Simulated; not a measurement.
# KCrF3, HSE06: a self-consistent calculation at fixed positions

Program: an electronic-structure code (development build), plane waves with its own PAW datasets. The cell is a known structure type with other elements put in, then strained and with its atoms displaced. It was generated, and needn't be a real material.

## Input

Lengths are in Å, energies in eV and positions fractional. Keys for the starting density, mixing and convergence are left out.

```yaml
crystal:
  lattice:
    - [3.913674, 0.09119, 0.068162]
    - [0.09119, 3.933479, 0.008903]
    - [0.068162, 0.008903, 3.862784]
  atoms:
    - { symbol: K, position: [0.501495, 0.49169, 0.491469] }
    - { symbol: Cr, position: [0.99403, 0.00165, 0.967628] }
    - { symbol: F, position: [0.503925, 0.989349, 0.009017] }
    - { symbol: F, position: [0.973302, 0.514673, 0.006441] }
    - { symbol: F, position: [0.991167, 0.036982, 0.489318] }
kpoints:
  mp_grid: { grid: [3, 3, 3], shift: [0, 0, 0] }
magnetization:
  spin_polarized: false
scf:
  occupations: { method: gaussian, width: 0.0209 }
hamiltonian:
  pseudopotentials: { kind: paw }
  xc: hse06
basis:
  ecutwfc: 420
```

## Result

The hybrid ran on the mesh above. Its free energy and density were then corrected to a 5×5×5 mesh, by adding the change that a PBE run showed between the two meshes.

- Free energy: -7341.8887 eV per cell, -1468.3777 eV per atom (its zero depends on the PAW datasets)
- Valence electrons: 44
- k-points at the start of the run: 14
- Spin: not polarised

Electrons near each atom are the smooth valence density's integral over a sphere (radii in Å: K 1.40, Cr 1.40, F 0.96). The spheres may overlap, only waves up to 11 Å⁻¹ are summed, and the values aren't ionic charges.

| Atom | Electrons |
|---|---|
| K 1 | 7.90 |
| Cr 2 | 14.22 |
| F 3 | 6.82 |
| F 4 | 6.82 |
| F 5 | 6.84 |

Long-wave Fourier components of the smooth valence density, as its integral over the cell times exp(-iG·r), in electrons:

| h k l | d, Å | Re | Im |
|---|---|---|---|
| 0 1 0 | 3.930 | 10.6 | -0.88 |
| 1 0 0 | 3.909 | 10.6 | 1.96 |
| 0 0 1 | 3.861 | 10.5 | 0.84 |
| 1 1 0 | 2.838 | 8.53 | -1.13 |
| 1 0 1 | 2.796 | 8.23 | 2.84 |
| 0 1 1 | 2.759 | 8.29 | 3.85 |
| 0 1 -1 | 2.750 | 8.19 | 0.59 |
| 1 -1 0 | 2.709 | 7.98 | 0.74 |
| 1 0 -1 | 2.700 | 7.80 | -0.77 |
| 1 1 1 | 2.318 | -9.99 | 1.87 |
| 1 1 -1 | 2.257 | -9.56 | -1.18 |
| 1 -1 1 | 2.241 | -9.37 | 0.04 |
| 1 -1 -1 | 2.195 | -9.11 | -2.90 |
| 0 2 0 | 1.965 | 20.6 | -1.82 |

This state isn't known to be the ground state.
